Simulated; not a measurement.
# KNa2O2, r2SCAN: a self-consistent calculation at fixed positions

Program: an electronic-structure code (development build), plane waves with its own PAW datasets. The cell is a crystal's, with a point defect. It was generated, and needn't be a real material.

## Input

Lengths are in Å, energies in eV and positions fractional. Keys for the starting density, mixing and convergence are left out.

```yaml
crystal:
  lattice:
    - [0.010932, 4.387243, 0.040043]
    - [4.283121, 0.010932, -0.207801]
    - [2.408543, 2.148694, -5.871764]
  atoms:
    - { symbol: K, position: [0.579019, 0.574549, 0.838481] }
    - { symbol: Na, position: [0.267943, 0.761632, 0.473575] }
    - { symbol: Na, position: [0.762141, 0.273346, 0.456135] }
    - { symbol: O, position: [0.842512, 0.837456, 0.327071] }
    - { symbol: O, position: [0.16321, 0.140987, 0.677875] }
kpoints:
  mp_grid: { grid: [4, 5, 3], shift: [0.0, 0.0, 0.0] }
magnetization:
  spin_polarized: false
scf:
  occupations: { method: tetrahedron }
  lower_state_search: "off"
hamiltonian:
  pseudopotentials: { kind: paw }
  xc: r2scan
basis:
  ecutwfc: 500
```

## Result

- Free energy: -5655.8970 eV per cell, -1131.1794 eV per atom (its zero depends on the PAW datasets)
- Valence electrons: 39
- k-points at the start of the run: 31
- Spin: not polarised

Electrons near each atom are the smooth valence density's integral over a sphere (radii in Å: K 1.40, Na 1.40, O 0.95). The spheres may overlap, only waves up to 11 Å⁻¹ are summed, and the values aren't ionic charges.

| Atom | Electrons |
|---|---|
| K 1 | 7.80 |
| Na 2 | 8.40 |
| Na 3 | 8.43 |
| O 4 | 5.48 |
| O 5 | 5.44 |

Long-wave Fourier components of the smooth valence density, as its integral over the cell times exp(-iG·r), in electrons:

| h k l | d, Å | Re | Im |
|---|---|---|---|
| 0 0 1 | 5.768 | -17.1 | 2.80 |
| 0 1 1 | 4.132 | -0.55 | -3.08 |
| 1 0 0 | 4.125 | 0.05 | 2.96 |
| 1 0 1 | 4.076 | 1.23 | -3.20 |
| 0 1 0 | 3.887 | 0.20 | 3.27 |
| 1 1 1 | 3.069 | 0.89 | 0.35 |
| 1 -1 0 | 3.050 | 0.86 | -1.13 |
| 0 1 2 | 3.000 | -8.26 | -5.08 |
| 1 0 -1 | 2.918 | -9.64 | 5.10 |
| 0 0 2 | 2.884 | 4.48 | 10.1 |
| 1 0 2 | 2.866 | -10.6 | -4.98 |
| 1 -1 -1 | 2.789 | 10.8 | -6.41 |
| 1 1 2 | 2.773 | 10.4 | 7.04 |
| 0 1 -1 | 2.733 | -7.64 | 3.53 |

This state isn't known to be the ground state.
